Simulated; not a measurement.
# H8Na2N4Zn, r2SCAN: a self-consistent calculation at fixed positions

Program: an electronic-structure code (development build), plane waves with its own PAW datasets. The cell is a known structure type with other elements put in, then strained and with its atoms displaced. It was generated, and needn't be a real material.

## Input

Lengths are in Å, energies in eV and positions fractional. Keys for the starting density, mixing and convergence are left out.

```yaml
crystal:
  lattice:
    - [4.4226, 3.919901, 0.086567]
    - [4.446987, -3.947583, 0.027755]
    - [1.040367, -0.032954, -3.91632]
  atoms:
    - { symbol: H, position: [0.346771, 0.99054, 0.463943] }
    - { symbol: H, position: [0.003539, 0.673871, 0.544714] }
    - { symbol: H, position: [0.673524, 0.001574, 0.540231] }
    - { symbol: H, position: [0.011577, 0.326029, 0.451803] }
    - { symbol: Na, position: [0.28269, 0.27903, 0.999656] }
    - { symbol: Na, position: [0.711756, 0.70722, 0.019502] }
    - { symbol: "N", position: [0.244906, 0.849498, 0.636261] }
    - { symbol: "N", position: [0.151799, 0.759757, 0.377609] }
    - { symbol: "N", position: [0.757532, 0.141775, 0.358687] }
    - { symbol: "N", position: [0.84865, 0.231203, 0.627138] }
    - { symbol: H, position: [0.373178, 0.738657, 0.646269] }
    - { symbol: H, position: [0.273487, 0.617976, 0.316232] }
    - { symbol: H, position: [0.62133, 0.270486, 0.347891] }
    - { symbol: H, position: [0.746814, 0.389679, 0.655461] }
    - { symbol: Zn, position: [0.999339, 0.004392, 0.004717] }
kpoints:
  mp_grid: { grid: [3, 3, 5], shift: [0.0, 0.0, 0.0] }
magnetization:
  spin_polarized: false
scf:
  occupations: { method: fermi_dirac }
  lower_state_search: "off"
hamiltonian:
  pseudopotentials: { kind: paw }
  xc: r2scan
basis:
  ecutwfc: 500
```

## Result

- Free energy: -7963.9494 eV per cell, -530.9300 eV per atom (its zero depends on the PAW datasets)
- Energy extrapolated to zero smearing: -7963.9143 eV per cell
- Valence electrons: 58
- k-points at the start of the run: 23
- Spin: not polarised

Electrons near each atom are the smooth valence density's integral over a sphere (radii in Å: H 0.66, Na 1.40, N 1.02, Zn 1.40). The spheres may overlap, only waves up to 11 Å⁻¹ are summed, and the values aren't ionic charges.

| Atom | Electrons |
|---|---|
| H 1 | 0.80 |
| H 2 | 0.82 |
| H 3 | 0.84 |
| H 4 | 0.71 |
| Na 5 | 8.43 |
| Na 6 | 8.40 |
| N 7 | 5.45 |
| N 8 | 5.35 |
| N 9 | 5.36 |
| N 10 | 5.25 |
| H 11 | 1.13 |
| H 12 | 0.87 |
| H 13 | 0.93 |
| H 14 | 0.88 |
| Zn 15 | 11.57 |

Long-wave Fourier components of the smooth valence density, as its integral over the cell times exp(-iG·r), in electrons:

| h k l | d, Å | Re | Im |
|---|---|---|---|
| 0 1 0 | 5.812 | 12.7 | -0.23 |
| 1 0 0 | 5.799 | 12.1 | -0.07 |
| 1 1 0 | 4.301 | 10.8 | -0.80 |
| 1 -1 0 | 3.933 | 9.21 | 0.42 |
| 0 0 1 | 3.929 | 9.31 | -1.25 |
| 0 1 1 | 3.559 | 3.45 | -0.65 |
| 1 0 1 | 3.513 | 4.37 | 0.06 |
| 1 1 1 | 3.334 | -5.10 | -0.52 |
| 1 0 -1 | 3.043 | 1.31 | 0.03 |
| 0 1 -1 | 3.018 | 1.66 | -0.68 |
| 0 2 0 | 2.906 | -12.1 | -1.80 |
| 2 0 0 | 2.899 | -12.7 | -0.19 |
| 1 -1 -1 | 2.801 | 28.7 | 0.89 |
| 1 -1 1 | 2.759 | 29.1 | -1.27 |

This state isn't known to be the ground state.
